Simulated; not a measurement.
# YO6Ba2Ti, PBE: a self-consistent calculation at fixed positions

Program: an electronic-structure code (development build), plane waves with its own PAW datasets. The cell is a known structure type with other elements put in, then strained and with its atoms displaced. It was generated, and needn't be a real material.

## Input

Lengths are in Å, energies in eV and positions fractional. Keys for the starting density, mixing and convergence are left out.

```yaml
crystal:
  lattice:
    - [0.039207, 4.202056, 4.242712]
    - [4.200212, 0.028922, 4.252996]
    - [4.16818, 4.180308, 0.060954]
  atoms:
    - { symbol: "Y", position: [0.951417, 0.995097, 0.041882] }
    - { symbol: O, position: [0.771335, 0.256501, 0.254449] }
    - { symbol: O, position: [0.286875, 0.714062, 0.28038] }
    - { symbol: O, position: [0.297205, 0.752704, 0.725999] }
    - { symbol: O, position: [0.729513, 0.235923, 0.790079] }
    - { symbol: O, position: [0.250318, 0.262466, 0.701116] }
    - { symbol: O, position: [0.714902, 0.720469, 0.27933] }
    - { symbol: Ba, position: [0.237665, 0.259966, 0.247106] }
    - { symbol: Ba, position: [0.742103, 0.789073, 0.733928] }
    - { symbol: Ti, position: [0.513254, 0.490229, 0.460808] }
kpoints:
  mp_grid: { grid: [4, 4, 4], shift: [0.0, 0.0, 0.5] }
magnetization:
  spin_polarized: true
  magnetic_field: -50.07
scf:
  occupations: { method: methfessel_paxton, width: 0.0102 }
hamiltonian:
  pseudopotentials: { kind: paw }
  xc: pbe
basis:
  ecutwfc: 420
```

## Result

- Free energy: -21664.6972 eV per cell, -2166.4697 eV per atom (its zero depends on the PAW datasets)
- Energy extrapolated to zero smearing: -21664.6972 eV per cell
- Valence electrons: 79
- k-points at the start of the run: 32
- Spin: collinear
- Total spin moment of the cell: about -1.0 μB

Electrons near each atom are the smooth valence density's integral over a sphere (radii in Å: Y 1.40, O 0.95, Ba 1.40, Ti 1.40). The spheres may overlap, only waves up to 11 Å⁻¹ are summed, and the values aren't ionic charges. The spin moments are the program's own, from other spheres that don't overlap.

| Atom | Electrons | Spin moment, μB |
|---|---|---|
| Y 1 | 9.51 | 0.00 |
| O 2 | 5.80 | -0.02 |
| O 3 | 5.76 | -0.05 |
| O 4 | 5.52 | -0.44 |
| O 5 | 5.68 | -0.14 |
| O 6 | 5.59 | -0.24 |
| O 7 | 5.74 | -0.06 |
| Ba 8 | 7.38 | 0.00 |
| Ba 9 | 7.38 | 0.00 |
| Ti 10 | 12.48 | 0.01 |

Long-wave Fourier components of the smooth valence density, as its integral over the cell times exp(-iG·r), in electrons:

| h k l | d, Å | Re | Im |
|---|---|---|---|
| 1 1 1 | 4.883 | -3.21 | -1.31 |
| 0 1 0 | 4.839 | -2.73 | -0.79 |
| 1 0 0 | 4.823 | -5.77 | 3.35 |
| 0 0 1 | 4.790 | -5.37 | -4.58 |
| 1 1 0 | 4.217 | 15.3 | 0.05 |
| 1 0 1 | 4.176 | 15.7 | 3.41 |
| 0 1 1 | 4.164 | 15.0 | 2.27 |
| 1 2 1 | 2.988 | 10.3 | 1.15 |
| 2 1 1 | 2.985 | 9.95 | -1.79 |
| 1 1 2 | 2.951 | 9.18 | 9.01 |
| 0 1 -1 | 2.950 | 10.7 | -5.29 |
| 1 -1 0 | 2.946 | 10.2 | 5.80 |
| 1 0 -1 | 2.938 | 9.45 | 4.03 |
| 2 2 1 | 2.558 | -0.71 | 0.82 |

This state isn't known to be the ground state.
